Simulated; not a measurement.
# Sr2F2Cl, PBE: a self-consistent calculation at fixed positions

Program: an electronic-structure code (development build), plane waves with its own PAW datasets. The cell is a crystal's, with a point defect. It was generated, and needn't be a real material.

## Input

Lengths are in Å, energies in eV and positions fractional. Keys for the starting density, mixing and convergence are left out.

```yaml
crystal:
  lattice:
    - [3.999262, -0.113814, 0.013964]
    - [-0.113814, 4.095216, -0.08694]
    - [0.023549, -0.146615, 6.720661]
  atoms:
    - { symbol: Sr, position: [0.210766, 0.250092, 0.216991] }
    - { symbol: Sr, position: [0.76106, 0.765407, 0.785846] }
    - { symbol: F, position: [0.791199, 0.248984, 0.999418] }
    - { symbol: F, position: [0.23383, 0.755694, 0.991068] }
    - { symbol: Cl, position: [0.278864, 0.229048, 0.620561] }
kpoints:
  mp_grid: { grid: [5, 5, 3], shift: [0.0, 0.5, 0.5] }
magnetization:
  spin_polarized: false
scf:
  occupations: { method: fermi_dirac }
hamiltonian:
  pseudopotentials: { kind: paw }
  xc: pbe
basis:
  ecutwfc: 420
```

## Result

- Free energy: -9793.8192 eV per cell, -1958.7638 eV per atom (its zero depends on the PAW datasets)
- Energy extrapolated to zero smearing: -9793.7903 eV per cell
- Valence electrons: 41
- k-points at the start of the run: 38
- Spin: not polarised

Electrons near each atom are the smooth valence density's integral over a sphere (radii in Å: Sr 1.40, F 0.96, Cl 1.28). The spheres may overlap, only waves up to 11 Å⁻¹ are summed, and the values aren't ionic charges.

| Atom | Electrons |
|---|---|
| Sr 1 | 8.09 |
| Sr 2 | 8.06 |
| F 3 | 6.74 |
| F 4 | 6.73 |
| Cl 5 | 6.29 |

Long-wave Fourier components of the smooth valence density, as its integral over the cell times exp(-iG·r), in electrons:

| h k l | d, Å | Re | Im |
|---|---|---|---|
| 0 0 1 | 6.716 | 12.5 | 4.53 |
| 0 1 0 | 4.088 | 1.51 | -4.82 |
| 1 0 0 | 3.994 | 3.27 | -4.69 |
| 0 1 -1 | 3.560 | 8.08 | 2.24 |
| 1 0 1 | 3.441 | -4.11 | 1.54 |
| 0 1 1 | 3.427 | -7.88 | 3.96 |
| 1 0 -1 | 3.425 | 10.1 | 4.32 |
| 0 0 2 | 3.358 | 2.37 | -3.11 |
| 1 -1 0 | 2.940 | 1.58 | 0.86 |
| 1 1 0 | 2.780 | -1.07 | -1.16 |
| 1 -1 1 | 2.728 | -9.10 | 3.36 |
| 1 -1 -1 | 2.660 | -11.9 | -0.14 |
| 0 1 -2 | 2.651 | 6.68 | 0.05 |
| 1 1 -1 | 2.592 | 12.0 | 0.52 |

This state isn't known to be the ground state.
